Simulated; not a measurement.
# Rb6Fe2Ge2, a composed functional: a self-consistent calculation at fixed positions

Program: an electronic-structure code (development build), plane waves with its own PAW datasets. The cell is a known structure type with other elements put in, at an estimated volume. It was generated, and needn't be a real material.

## Input

Lengths are in Å, energies in eV and positions fractional. Keys for the starting density, mixing and convergence are left out.

```yaml
crystal:
  lattice:
    - [7.24268063, 0.0, 0.0]
    - [-3.62133982, 6.27234817, 0.0]
    - [-3.62133982, 2.09078272, 7.24866908]
  atoms:
    - { symbol: Rb, position: [0.9112, 0.7188, 0.7446] }
    - { symbol: Rb, position: [0.2812, 0.4478, 0.7446] }
    - { symbol: Rb, position: [0.5522, 0.0888, 0.7446] }
    - { symbol: Rb, position: [0.0888, 0.2812, 0.2554] }
    - { symbol: Rb, position: [0.7188, 0.5522, 0.2554] }
    - { symbol: Rb, position: [0.4478, 0.9112, 0.2554] }
    - { symbol: Fe, position: [0.3302, 0.6698, 0.9906] }
    - { symbol: Fe, position: [0.6698, 0.3302, 0.0094] }
    - { symbol: Ge, position: [0.059, 0.941, 0.177] }
    - { symbol: Ge, position: [0.941, 0.059, 0.823] }
kpoints:
  mp_grid: { grid: [3, 3, 3], shift: [0.0, 0.0, 0.0] }
magnetization:
  spin_polarized: false
scf:
  occupations: { method: fermi_dirac, width: 0.0572 }
  lower_state_search: "off"
hamiltonian:
  pseudopotentials: { kind: paw }
  xc: { exchange: r2scan, correlation: pbe }
basis:
  ecutwfc: 500
```

## Result

- Free energy: -37221.2286 eV per cell, -3722.1229 eV per atom (its zero depends on the PAW datasets)
- Energy extrapolated to zero smearing: -37221.0889 eV per cell
- Valence electrons: 114
- k-points at the start of the run: 6
- Spin: not polarised

Electrons near each atom are the smooth valence density's integral over a sphere (radii in Å: Rb 1.40, Fe 1.40, Ge 1.40). The spheres may overlap, only waves up to 11 Å⁻¹ are summed, and the values aren't ionic charges.

| Atom | Electrons |
|---|---|
| Rb 1 | 7.60 |
| Rb 2 | 7.60 |
| Rb 3 | 7.60 |
| Rb 4 | 7.60 |
| Rb 5 | 7.60 |
| Rb 6 | 7.60 |
| Fe 7 | 15.33 |
| Fe 8 | 15.33 |
| Ge 9 | 12.95 |
| Ge 10 | 12.95 |

Long-wave Fourier components of the smooth valence density, as its integral over the cell times exp(-iG·r), in electrons:

| h k l | d, Å | Re | Im |
|---|---|---|---|
| 0 0 1 | 7.249 | 40.6 | 0.00 |
| 0 1 0 | 6.027 | 5.33 | 0.00 |
| 1 -1 -1 | 6.027 | 5.33 | 0.00 |
| 1 0 0 | 6.027 | 5.33 | 0.00 |
| 0 1 1 | 5.433 | 1.24 | 0.00 |
| 1 0 -1 | 5.433 | 1.24 | 0.00 |
| 1 -1 0 | 5.433 | 1.24 | 0.00 |
| 0 1 -1 | 4.108 | -8.02 | 0.00 |
| 1 0 1 | 4.108 | -8.02 | 0.00 |
| 1 -1 -2 | 4.108 | -8.02 | 0.00 |
| 0 0 2 | 3.624 | -18.7 | 0.00 |
| 1 1 0 | 3.621 | 32.0 | 0.00 |
| 1 -2 -1 | 3.621 | 32.0 | 0.00 |
| 2 -1 -1 | 3.621 | 32.0 | 0.00 |

This state isn't known to be the ground state.
